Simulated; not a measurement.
# Ca2Ag2I2, PBE: a self-consistent calculation at fixed positions

Program: an electronic-structure code (development build), plane waves with its own PAW datasets. The cell is a known structure type with other elements put in, at an estimated volume. It was generated, and needn't be a real material.

## Input

Lengths are in Å, energies in eV and positions fractional. Keys for the starting density, mixing and convergence are left out.

```yaml
crystal:
  lattice:
    - [4.251203, 0.0, 0.0]
    - [0.0, 4.251203, 0.0]
    - [0.0, 0.0, 9.336773]
  atoms:
    - { symbol: Ca, position: [0.0, 0.5, 0.16] }
    - { symbol: Ca, position: [0.5, 0.0, 0.84] }
    - { symbol: Ag, position: [0.0, 0.0, 0.0] }
    - { symbol: Ag, position: [0.5, 0.5, 0.0] }
    - { symbol: I, position: [0.0, 0.5, 0.675] }
    - { symbol: I, position: [0.5, 0.0, 0.325] }
kpoints:
  mp_grid: { grid: [4, 4, 2], shift: [0.5, 0.5, 0.5] }
magnetization:
  spin_polarized: false
scf:
  occupations: { method: fermi_dirac }
  lower_state_search: "off"
hamiltonian:
  pseudopotentials: { kind: paw }
  xc: pbe
basis:
  ecutwfc: 420
```

## Result

- Free energy: -33842.1507 eV per cell, -5640.3585 eV per atom (its zero depends on the PAW datasets)
- Energy extrapolated to zero smearing: -33842.1248 eV per cell
- Valence electrons: 92
- k-points at the start of the run: 3
- Spin: not polarised

Electrons near each atom are the smooth valence density's integral over a sphere (radii in Å: Ca 1.40, Ag 1.40, I 1.40). The spheres may overlap, only waves up to 11 Å⁻¹ are summed, and the values aren't ionic charges.

| Atom | Electrons |
|---|---|
| Ca 1 | 8.75 |
| Ca 2 | 8.75 |
| Ag 3 | 18.33 |
| Ag 4 | 18.33 |
| I 5 | 15.09 |
| I 6 | 15.09 |

Long-wave Fourier components of the smooth valence density, as its integral over the cell times exp(-iG·r), in electrons:

| h k l | d, Å | Re | Im |
|---|---|---|---|
| 0 0 1 | 9.337 | 31.6 | 0.00 |
| 0 0 2 | 4.668 | 9.78 | 0.00 |
| 0 1 1 | 3.869 | 0.00 | -10.5 |
| 0 1 -1 | 3.869 | 0.00 | 10.5 |
| 1 0 1 | 3.869 | 0.00 | 10.5 |
| 1 0 -1 | 3.869 | 0.00 | -10.5 |
| 0 1 2 | 3.143 | 0.00 | 27.6 |
| 0 1 -2 | 3.143 | 0.00 | -27.6 |
| 1 0 2 | 3.143 | 0.00 | -27.6 |
| 1 0 -2 | 3.143 | 0.00 | 27.6 |
| 0 0 3 | 3.112 | 35.0 | 0.00 |
| 1 1 0 | 3.006 | -6.19 | 0.00 |
| 1 -1 0 | 3.006 | -6.19 | 0.00 |
| 1 1 1 | 2.861 | 27.3 | 0.00 |

This state isn't known to be the ground state.
